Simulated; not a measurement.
# KMgF3, a composed functional: a self-consistent calculation at fixed positions

Program: an electronic-structure code (development build), plane waves with its own PAW datasets. The cell is a known structure type with other elements put in, at an estimated volume, with no exact symmetry. It was generated, and needn't be a real material.

## Input

Lengths are in Å, energies in eV and positions fractional. Keys for the starting density, mixing and convergence are left out.

```yaml
crystal:
  lattice:
    - [3.94178035, 0.00013967, -0.00377702]
    - [0.00013967, 3.9423945, -0.00051212]
    - [-0.00377702, -0.00051212, 3.93429764]
  atoms:
    - { symbol: K, position: [0.503632, 0.453132, 0.530447] }
    - { symbol: Mg, position: [0.99498, 0.94457, 0.967113] }
    - { symbol: F, position: [0.458793, 0.995879, 0.017265] }
    - { symbol: F, position: [0.97523, 0.461898, 0.990063] }
    - { symbol: F, position: [0.981873, 0.988234, 0.5096] }
kpoints:
  mp_grid: { grid: [5, 5, 5], shift: [0.0, 0.0, 0.0] }
magnetization:
  spin_polarized: false
scf:
  occupations: { method: fermi_dirac, width: 0.0235 }
  lower_state_search: "off"
hamiltonian:
  pseudopotentials: { kind: paw }
  xc:
    exchange: { pbe: { weight: 1.0, kappa: 1.177, mu: 0.2536 } }
    correlation: pbesol
basis:
  ecutwfc: 420
```

## Result

- Free energy: -5936.5200 eV per cell, -1187.3040 eV per atom (its zero depends on the PAW datasets)
- Energy extrapolated to zero smearing: -5936.5200 eV per cell
- Valence electrons: 40
- k-points at the start of the run: 63
- Spin: not polarised

Electrons near each atom are the smooth valence density's integral over a sphere (radii in Å: K 1.40, Mg 1.40, F 0.96). The spheres may overlap, only waves up to 11 Å⁻¹ are summed, and the values aren't ionic charges.

| Atom | Electrons |
|---|---|
| K 1 | 7.90 |
| Mg 2 | 10.32 |
| F 3 | 6.79 |
| F 4 | 6.79 |
| F 5 | 6.80 |

Long-wave Fourier components of the smooth valence density, as its integral over the cell times exp(-iG·r), in electrons:

| h k l | d, Å | Re | Im |
|---|---|---|---|
| 0 1 0 | 3.942 | 7.78 | 0.01 |
| 1 0 0 | 3.942 | 7.91 | 0.45 |
| 0 0 1 | 3.934 | 7.72 | 2.89 |
| 1 1 0 | 2.788 | 6.13 | 1.25 |
| 1 -1 0 | 2.787 | 5.84 | -4.22 |
| 1 0 -1 | 2.787 | 6.50 | -2.79 |
| 0 1 -1 | 2.785 | 5.72 | 2.22 |
| 0 1 1 | 2.784 | 5.41 | 2.03 |
| 1 0 1 | 2.782 | 5.88 | 0.69 |
| 1 1 -1 | 2.276 | -10.2 | -4.98 |
| 1 -1 -1 | 2.276 | -11.7 | -4.04 |
| 1 -1 1 | 2.273 | -10.7 | 0.71 |
| 1 1 1 | 2.273 | -11.6 | -0.24 |
| 0 2 0 | 1.971 | 18.2 | 7.89 |

This state isn't known to be the ground state.
